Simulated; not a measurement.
# As4Ce2, PBE +U: a self-consistent calculation at fixed positions

Program: an electronic-structure code (development build), plane waves with its own PAW datasets. The cell is a known structure type with other elements put in, at an estimated volume. It was generated, and needn't be a real material.

## Input

Lengths are in Å, energies in eV and positions fractional. Keys for the starting density, mixing and convergence are left out.

```yaml
crystal:
  lattice:
    - [4.08698531, 0.0, 0.0]
    - [0.0, 4.08698531, 0.0]
    - [0.0, 0.0, 8.57706866]
  atoms:
    - { symbol: As, position: [0.0, 0.0, 0.0] }
    - { symbol: As, position: [0.5, 0.5, 0.0] }
    - { symbol: As, position: [0.5, 0.0, 0.64] }
    - { symbol: As, position: [0.0, 0.5, 0.36] }
    - { symbol: Ce, position: [0.5, 0.0, 0.28], spin: 1.0 }
    - { symbol: Ce, position: [0.0, 0.5, 0.72], spin: -1.0 }
kpoints:
  mp_grid: { grid: [5, 5, 2], shift: [0.0, 0.0, 0.5] }
magnetization:
  spin_polarized: true
scf:
  occupations: { method: fermi_dirac, width: 0.0146 }
hamiltonian:
  pseudopotentials: { kind: paw }
  xc: pbe
  hubbard:
    projectors: all-electron-ortho-atomic
    sites: [{ species: Ce, l: f, u_eff: 2.25 }]
basis:
  ecutwfc: 420
```

## Result

- Free energy: -32579.6327 eV per cell, -5429.9388 eV per atom (its zero depends on the PAW datasets)
- Energy extrapolated to zero smearing: -32579.6303 eV per cell
- Valence electrons: 84
- k-points at the start of the run: 25 (the crystal's symmetry wasn't imposed)
- Spin: collinear
- Total spin moment of the cell: about 0.0 μB

Electrons near each atom are the smooth valence density's integral over a sphere (radii in Å: As 1.40, Ce 1.40). The spheres may overlap, only waves up to 11 Å⁻¹ are summed, and the values aren't ionic charges. The spin moments are the program's own, from other spheres that don't overlap.

| Atom | Electrons | Spin moment, μB |
|---|---|---|
| As 1 | 13.89 | 0.00 |
| As 2 | 13.91 | 0.00 |
| As 3 | 14.07 | 0.07 |
| As 4 | 14.07 | -0.07 |
| Ce 5 | 9.34 | 0.75 |
| Ce 6 | 9.34 | -0.75 |

Long-wave Fourier components of the smooth valence density, as the integral over the cell of the density times exp(-iG·r), in electrons:

| h k l | d, Å | Re | Im |
|---|---|---|---|
| 0 0 1 | 8.577 | 6.27 | 0.00 |
| 0 0 2 | 4.288 | 6.12 | 0.00 |
| 0 1 0 | 4.087 | -0.02 | 0.00 |
| 1 0 0 | 4.087 | -0.02 | 0.00 |
| 0 1 1 | 3.689 | 0.00 | 5.52 |
| 0 1 -1 | 3.689 | 0.00 | -5.52 |
| 1 0 1 | 3.689 | 0.00 | -5.52 |
| 1 0 -1 | 3.689 | 0.00 | 5.52 |
| 0 1 2 | 2.959 | 0.01 | -16.4 |
| 0 1 -2 | 2.959 | 0.01 | 16.4 |
| 1 0 2 | 2.959 | 0.01 | 16.4 |
| 1 0 -2 | 2.959 | 0.01 | -16.4 |
| 1 1 0 | 2.890 | -8.42 | 0.00 |
| 1 -1 0 | 2.890 | -8.42 | 0.00 |

This state isn't known to be the ground state. An open f shell has many self-consistent states, and a run often ends in a higher one.
